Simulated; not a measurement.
# SeLi2, RPBE with spin-orbit coupling: a self-consistent calculation at fixed positions

Program: an electronic-structure code (development build), plane waves with its own PAW datasets. The cell matches entry 1011373 of the Crystallography Open Database, at 1.016 times its volume per atom.

## Input

Lengths are in Å, energies in eV and positions fractional. Keys for the starting density, mixing and convergence are left out.

```yaml
crystal:
  lattice:
    - [0.0, 3.01874, 3.01874]
    - [3.01874, 0.0, 3.01874]
    - [3.01874, 3.01874, 0.0]
  atoms:
    - { symbol: Se, position: [0.0, 0.0, 0.0] }
    - { symbol: Li, position: [0.25, 0.25, 0.25] }
    - { symbol: Li, position: [0.75, 0.75, 0.75] }
kpoints:
  mp_grid: { grid: [5, 5, 5], shift: [0.0, 0.0, 0.0] }
magnetization:
  noncollinear: true
  spin_orbit: true
scf:
  occupations: { method: fermi_dirac }
hamiltonian:
  pseudopotentials: { kind: paw_fr }
  xc: rpbe
basis:
  ecutwfc: 420
```

## Result

- Free energy: -5889.9138 eV per cell, -1963.3046 eV per atom (its zero depends on the PAW datasets)
- Energy extrapolated to zero smearing: -5889.9138 eV per cell
- Valence electrons: 22
- k-points at the start of the run: 10
- Spin: spinor wavefunctions, with every site's spin moment under 0.01 μB

Electrons near each atom are the smooth valence density's integral over a sphere (radii in Å: Se 1.40, Li 1.40). The spheres may overlap, only waves up to 11 Å⁻¹ are summed, and the values aren't ionic charges.

| Atom | Electrons |
|---|---|
| Se 1 | 15.16 |
| Li 2 | 2.76 |
| Li 3 | 2.76 |

Long-wave Fourier components of the smooth valence density, as its integral over the cell times exp(-iG·r), in electrons:

| h k l | d, Å | Re | Im |
|---|---|---|---|
| 0 0 1 | 3.486 | 12.0 | 0.00 |
| 0 1 0 | 3.486 | 12.0 | 0.00 |
| 1 0 0 | 3.486 | 12.0 | 0.00 |
| 1 1 1 | 3.486 | 12.0 | 0.00 |
| 0 1 1 | 3.019 | 7.29 | 0.00 |
| 1 0 1 | 3.019 | 7.29 | 0.00 |
| 1 1 0 | 3.019 | 7.29 | 0.00 |
| 0 1 -1 | 2.135 | 11.3 | 0.00 |
| 1 0 -1 | 2.135 | 11.3 | 0.00 |
| 1 -1 0 | 2.135 | 11.3 | 0.00 |
| 1 2 1 | 2.135 | 11.3 | 0.00 |
| 2 1 1 | 2.135 | 11.3 | 0.00 |
| 1 1 2 | 2.135 | 11.3 | 0.00 |
| 0 2 1 | 1.820 | 6.96 | 0.00 |

This state isn't known to be the ground state.
